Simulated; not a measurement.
# HoPt3, a composed functional: a self-consistent calculation at fixed positions

Program: an electronic-structure code (development build), plane waves with its own PAW datasets. The cell matches entry 2310228 of the Crystallography Open Database, at 1.044 times its volume per atom.

## Input

Lengths are in Å, energies in eV and positions fractional. Keys for the starting density, mixing and convergence are left out.

```yaml
crystal:
  lattice:
    - [4.11634974, 0.0, 0.0]
    - [0.0, 4.11634974, 0.0]
    - [0.0, 0.0, 4.11634974]
  atoms:
    - { symbol: Ho, position: [0.0, 0.0, 0.0] }
    - { symbol: Pt, position: [0.0, 0.5, 0.5] }
    - { symbol: Pt, position: [0.5, 0.0, 0.5] }
    - { symbol: Pt, position: [0.5, 0.5, 0.0] }
kpoints:
  mp_grid: { grid: [5, 5, 5], shift: [0.0, 0.0, 0.0] }
magnetization:
  spin_polarized: false
scf:
  occupations: { method: gaussian, width: 0.036 }
  lower_state_search: "off"
hamiltonian:
  pseudopotentials: { kind: paw }
  xc:
    exchange: { pbe: { weight: 1.0, kappa: 0.682, mu: 0.1119 } }
    correlation: lyp
basis:
  ecutwfc: 420
```

## Result

- Free energy: -48169.5288 eV per cell, -12042.3822 eV per atom (its zero depends on the PAW datasets)
- Energy extrapolated to zero smearing: -48169.5134 eV per cell
- Valence electrons: 75
- k-points at the start of the run: 10
- Spin: not polarised

Electrons near each atom are the smooth valence density's integral over a sphere (radii in Å: Ho 1.40, Pt 1.40). The spheres may overlap, only waves up to 11 Å⁻¹ are summed, and the values aren't ionic charges.

| Atom | Electrons |
|---|---|
| Ho 1 | 19.18 |
| Pt 2 | 16.96 |
| Pt 3 | 16.96 |
| Pt 4 | 16.96 |

Long-wave Fourier components of the smooth valence density, as its integral over the cell times exp(-iG·r), in electrons:

| h k l | d, Å | Re | Im |
|---|---|---|---|
| 0 0 1 | 4.116 | 2.61 | 0.00 |
| 0 1 0 | 4.116 | 2.61 | 0.00 |
| 1 0 0 | 4.116 | 2.61 | 0.00 |
| 0 1 1 | 2.911 | 2.72 | 0.00 |
| 0 1 -1 | 2.911 | 2.72 | 0.00 |
| 1 0 1 | 2.911 | 2.72 | 0.00 |
| 1 0 -1 | 2.911 | 2.72 | 0.00 |
| 1 1 0 | 2.911 | 2.72 | 0.00 |
| 1 -1 0 | 2.911 | 2.72 | 0.00 |
| 1 1 1 | 2.377 | 36.1 | 0.00 |
| 1 1 -1 | 2.377 | 36.1 | 0.00 |
| 1 -1 1 | 2.377 | 36.1 | 0.00 |
| 1 -1 -1 | 2.377 | 36.1 | 0.00 |
| 0 0 2 | 2.058 | 29.7 | 0.00 |

This state isn't known to be the ground state.
